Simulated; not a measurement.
# LaSi3Ir, r2SCAN: a self-consistent calculation at fixed positions

Program: an electronic-structure code (development build), plane waves with its own PAW datasets. The cell is strained, with displaced atoms. It was generated, and needn't be a real material.

## Input

Lengths are in Å, energies in eV and positions fractional. Keys for the starting density, mixing and convergence are left out.

```yaml
crystal:
  lattice:
    - [-0.01628, 4.296931, 0.010544]
    - [4.272069, -0.01628, -0.016213]
    - [2.146522, 2.128211, -4.963389]
  atoms:
    - { symbol: La, position: [0.047726, 0.028225, 0.943836] }
    - { symbol: Si, position: [0.76346, 0.27775, 0.525039] }
    - { symbol: Si, position: [0.228135, 0.759713, 0.48868] }
    - { symbol: Ir, position: [0.64617, 0.671512, 0.672126] }
    - { symbol: Si, position: [0.552619, 0.430487, 0.074291] }
kpoints:
  mp_grid: { grid: [5, 5, 4], shift: [0.0, 0.5, 0.5] }
magnetization:
  spin_polarized: false
scf:
  occupations: { method: cold, width: 0.2129 }
  lower_state_search: "off"
hamiltonian:
  pseudopotentials: { kind: paw }
  xc: r2scan
basis:
  ecutwfc: 500
```

## Result

- Free energy: -20132.1050 eV per cell, -4026.4210 eV per atom (its zero depends on the PAW datasets)
- Energy extrapolated to zero smearing: -20132.1051 eV per cell
- Valence electrons: 40
- k-points at the start of the run: 50
- Spin: not polarised

Electrons near each atom are the smooth valence density's integral over a sphere (radii in Å: La 1.40, Si 1.40, Ir 1.40). The spheres may overlap, only waves up to 11 Å⁻¹ are summed, and the values aren't ionic charges.

| Atom | Electrons |
|---|---|
| La 1 | 8.35 |
| Si 2 | 3.87 |
| Si 3 | 3.60 |
| Ir 4 | 16.91 |
| Si 5 | 3.96 |

Long-wave Fourier components of the smooth valence density, as its integral over the cell times exp(-iG·r), in electrons:

| h k l | d, Å | Re | Im |
|---|---|---|---|
| 0 0 1 | 4.960 | -2.36 | 13.8 |
| 1 0 0 | 3.950 | -3.34 | 8.79 |
| 1 0 1 | 3.936 | -1.49 | -9.55 |
| 0 1 1 | 3.934 | -2.39 | -9.33 |
| 0 1 0 | 3.913 | -2.07 | 9.05 |
| 1 -1 0 | 3.041 | 12.7 | -0.02 |
| 1 1 1 | 3.018 | 13.0 | 0.06 |
| 1 0 -1 | 2.627 | 10.3 | -0.51 |
| 0 1 2 | 2.624 | 10.2 | 1.06 |
| 1 0 2 | 2.615 | 11.6 | 2.26 |
| 0 1 -1 | 2.606 | 10.7 | -1.90 |
| 1 -1 -1 | 2.603 | 1.68 | -9.46 |
| 1 -1 1 | 2.583 | -0.87 | 7.01 |
| 1 1 2 | 2.580 | -0.11 | 7.20 |

This state isn't known to be the ground state.
